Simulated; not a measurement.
# O4Er2Rb2, a composed functional +U: a self-consistent calculation at fixed positions

Program: an electronic-structure code (development build), plane waves with its own PAW datasets. The cell is strained, with displaced atoms. It was generated, and needn't be a real material.

## Input

Lengths are in Å, energies in eV and positions fractional. Keys for the starting density, mixing and convergence are left out.

```yaml
crystal:
  lattice:
    - [5.46277, 3.008616, -0.026738]
    - [-1.780402, 2.938431, -0.050621]
    - [-1.77828, 0.87114, 6.595748]
  atoms:
    - { symbol: O, position: [0.101907, 0.666233, 0.660242] }
    - { symbol: O, position: [0.616444, 0.172663, 0.673087] }
    - { symbol: O, position: [0.376743, 0.829616, 0.329588] }
    - { symbol: O, position: [0.881903, 0.327514, 0.330302] }
    - { symbol: Er, position: [0.252417, 0.246475, 0.498177] }
    - { symbol: Er, position: [0.74702, 0.748818, 0.504361] }
    - { symbol: Rb, position: [0.000384, 0.997913, 0.987619] }
    - { symbol: Rb, position: [0.502022, 0.492469, 0.002218] }
kpoints:
  mp_grid: { grid: [3, 5, 3], shift: [0.5, 0.0, 0.0] }
magnetization:
  spin_polarized: false
scf:
  occupations: { method: fermi_dirac }
hamiltonian:
  pseudopotentials: { kind: paw }
  xc: { exchange: { slater: 0.65, rpbe: 0.35 }, correlation: vwn5 }
  hubbard:
    projectors: all-electron-ortho-atomic
    sites: [{ species: Er, l: f, u_eff: 4.24 }]
basis:
  ecutwfc: 420
```

## Result

- Free energy: -32646.4595 eV per cell, -4080.8074 eV per atom (its zero depends on the PAW datasets)
- Energy extrapolated to zero smearing: -32646.3508 eV per cell
- Valence electrons: 86
- k-points at the start of the run: 23
- Spin: not polarised

Electrons near each atom are the smooth valence density's integral over a sphere (radii in Å: O 0.95, Er 1.40, Rb 1.40). The spheres may overlap, only waves up to 11 Å⁻¹ are summed, and the values aren't ionic charges.

| Atom | Electrons |
|---|---|
| O 1 | 5.63 |
| O 2 | 5.64 |
| O 3 | 5.63 |
| O 4 | 5.61 |
| Er 5 | 20.09 |
| Er 6 | 20.11 |
| Rb 7 | 7.50 |
| Rb 8 | 7.50 |

Eigenvalues of the Hubbard occupation matrices (for one spin):

- Er 5 4f: 0.06 0.62 0.99 1.00 1.00 1.00 1.00
- Er 6 4f: 0.06 0.62 1.00 1.00 1.00 1.00 1.00

Long-wave Fourier components of the smooth valence density, as its integral over the cell times exp(-iG·r), in electrons:

| h k l | d, Å | Re | Im |
|---|---|---|---|
| 0 0 1 | 6.614 | -36.2 | 0.64 |
| 1 0 0 | 6.146 | -0.18 | 0.35 |
| 1 0 -1 | 4.924 | 1.38 | -0.41 |
| 1 0 1 | 4.173 | -1.20 | 0.69 |
| 0 1 0 | 3.346 | 0.12 | -0.28 |
| 0 0 2 | 3.307 | 29.9 | -0.10 |
| 0 1 1 | 3.298 | -0.36 | -0.07 |
| 1 0 -2 | 3.135 | -1.51 | -0.86 |
| 2 0 0 | 3.073 | -18.4 | -0.04 |
| 1 -1 -1 | 3.015 | -17.6 | -0.37 |
| 2 0 -1 | 2.981 | 20.2 | -1.10 |
| 1 -1 0 | 2.942 | 19.8 | -1.19 |
| 1 1 0 | 2.935 | -16.4 | -0.13 |
| 1 1 1 | 2.809 | 18.7 | -0.22 |

This state isn't known to be the ground state.
